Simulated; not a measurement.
# Pt4Sb4Fe4, PBE: a self-consistent calculation at fixed positions

Program: an electronic-structure code (development build), plane waves with its own PAW datasets. The cell is strained, with displaced atoms. It was generated, and needn't be a real material.

## Input

Lengths are in Å, energies in eV and positions fractional. Keys for the starting density, mixing and convergence are left out.

```yaml
crystal:
  lattice:
    - [6.395314, 0.025648, 0.02378]
    - [0.025648, 6.349973, 0.032877]
    - [0.02378, 0.032877, 6.445782]
  atoms:
    - { symbol: Pt, position: [0.004203, 0.985365, 0.985128] }
    - { symbol: Pt, position: [0.48839, 0.020949, 0.497324] }
    - { symbol: Pt, position: [0.532609, 0.503071, 0.037212] }
    - { symbol: Pt, position: [0.013021, 0.436325, 0.524534] }
    - { symbol: Sb, position: [0.384706, 0.392906, 0.409953] }
    - { symbol: Sb, position: [0.143941, 0.623754, 0.882124] }
    - { symbol: Sb, position: [0.876185, 0.147575, 0.611275] }
    - { symbol: Sb, position: [0.638265, 0.910914, 0.11799] }
    - { symbol: Fe, position: [0.627588, 0.635206, 0.65713] }
    - { symbol: Fe, position: [0.847512, 0.380788, 0.121206] }
    - { symbol: Fe, position: [0.125281, 0.873073, 0.34939] }
    - { symbol: Fe, position: [0.389294, 0.11341, 0.914749] }
kpoints:
  mp_grid: { grid: [3, 3, 3], shift: [0.0, 0.0, 0.5] }
magnetization:
  spin_polarized: false
scf:
  occupations: { method: fermi_dirac }
  lower_state_search: "off"
hamiltonian:
  pseudopotentials: { kind: paw }
  xc: pbe
basis:
  ecutwfc: 420
```

## Result

- Free energy: -93940.8821 eV per cell, -7828.4068 eV per atom (its zero depends on the PAW datasets)
- Energy extrapolated to zero smearing: -93940.3969 eV per cell
- Valence electrons: 196
- k-points at the start of the run: 14
- Spin: not polarised

Electrons near each atom are the smooth valence density's integral over a sphere (radii in Å: Pt 1.40, Sb 1.40, Fe 1.40). The spheres may overlap, only waves up to 11 Å⁻¹ are summed, and the values aren't ionic charges.

| Atom | Electrons |
|---|---|
| Pt 1 | 17.11 |
| Pt 2 | 17.00 |
| Pt 3 | 17.12 |
| Pt 4 | 17.46 |
| Sb 5 | 13.23 |
| Sb 6 | 13.05 |
| Sb 7 | 13.62 |
| Sb 8 | 13.20 |
| Fe 9 | 15.15 |
| Fe 10 | 15.47 |
| Fe 11 | 15.12 |
| Fe 12 | 15.33 |

Long-wave Fourier components of the smooth valence density, as its integral over the cell times exp(-iG·r), in electrons:

| h k l | d, Å | Re | Im |
|---|---|---|---|
| 0 0 1 | 6.445 | 4.53 | -0.93 |
| 1 0 0 | 6.395 | -3.23 | 3.33 |
| 0 1 0 | 6.350 | 1.39 | -7.10 |
| 1 0 1 | 4.556 | -2.36 | 5.84 |
| 0 1 1 | 4.547 | 2.69 | 3.33 |
| 1 1 0 | 4.524 | 4.76 | -8.04 |
| 1 0 -1 | 4.523 | -1.92 | 5.22 |
| 0 1 -1 | 4.500 | 4.58 | 10.4 |
| 1 -1 0 | 4.488 | -3.63 | -5.02 |
| 1 1 1 | 3.725 | 20.9 | -7.25 |
| 1 -1 -1 | 3.687 | 22.5 | -15.0 |
| 1 1 -1 | 3.681 | 13.9 | 10.8 |
| 1 -1 1 | 3.679 | 6.73 | -9.83 |
| 0 0 2 | 3.223 | 49.4 | -8.06 |

This state isn't known to be the ground state.
